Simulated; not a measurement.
# Nb3Ge6, PBE: a self-consistent calculation at fixed positions

Program: an electronic-structure code (development build), plane waves with its own PAW datasets. The cell is strained, with displaced atoms. It was generated, and needn't be a real material.

## Input

Lengths are in Å, energies in eV and positions fractional. Keys for the starting density, mixing and convergence are left out.

```yaml
crystal:
  lattice:
    - [2.49005, 4.297461, -0.015849]
    - [-2.378683, 4.233163, -0.144477]
    - [0.17564, -0.126395, 6.646706]
  atoms:
    - { symbol: Nb, position: [0.478597, 0.531168, 0.499468] }
    - { symbol: Nb, position: [0.476152, 0.020948, 0.859445] }
    - { symbol: Nb, position: [0.999762, 0.514507, 0.162216] }
    - { symbol: Ge, position: [0.171266, 0.158656, 0.493734] }
    - { symbol: Ge, position: [0.852644, 0.314608, 0.829878] }
    - { symbol: Ge, position: [0.711674, 0.139769, 0.17182] }
    - { symbol: Ge, position: [0.793045, 0.860402, 0.514459] }
    - { symbol: Ge, position: [0.127445, 0.678896, 0.845153] }
    - { symbol: Ge, position: [0.354969, 0.824791, 0.16851] }
kpoints:
  mp_grid: { grid: [4, 4, 3], shift: [0.0, 0.0, 0.5] }
magnetization:
  spin_polarized: false
scf:
  occupations: { method: fermi_dirac }
  lower_state_search: "off"
hamiltonian:
  pseudopotentials: { kind: paw }
  xc: pbe
basis:
  ecutwfc: 420
```

## Result

- Free energy: -39428.5243 eV per cell, -4380.9471 eV per atom (its zero depends on the PAW datasets)
- Energy extrapolated to zero smearing: -39428.4781 eV per cell
- Valence electrons: 123
- k-points at the start of the run: 26
- Spin: not polarised

Electrons near each atom are the smooth valence density's integral over a sphere (radii in Å: Nb 1.40, Ge 1.40). The spheres may overlap, only waves up to 11 Å⁻¹ are summed, and the values aren't ionic charges.

| Atom | Electrons |
|---|---|
| Nb 1 | 11.52 |
| Nb 2 | 11.58 |
| Nb 3 | 11.64 |
| Ge 4 | 13.28 |
| Ge 5 | 13.29 |
| Ge 6 | 13.33 |
| Ge 7 | 13.27 |
| Ge 8 | 13.35 |
| Ge 9 | 13.40 |

Long-wave Fourier components of the smooth valence density, as the integral over the cell of the density times exp(-iG·r), in electrons:

| h k l | d, Å | Re | Im |
|---|---|---|---|
| 0 0 1 | 6.636 | 1.94 | -0.93 |
| 1 0 0 | 4.275 | 4.48 | 1.31 |
| 1 1 0 | 4.262 | 0.09 | -0.87 |
| 0 1 0 | 4.174 | 7.37 | 1.81 |
| 1 1 -1 | 3.651 | 4.67 | 3.56 |
| 0 1 -1 | 3.641 | -4.75 | 4.38 |
| 1 0 1 | 3.640 | 2.56 | 6.52 |
| 1 0 -1 | 3.549 | 1.87 | -6.55 |
| 1 1 1 | 3.524 | 2.07 | 0.28 |
| 0 1 1 | 3.434 | -0.82 | -3.85 |
| 0 0 2 | 3.318 | 2.75 | 0.58 |
| 0 1 -2 | 2.684 | 0.68 | 6.09 |
| 1 1 -2 | 2.669 | -8.64 | 1.10 |
| 1 0 2 | 2.657 | 2.38 | 3.14 |

This state isn't known to be the ground state.
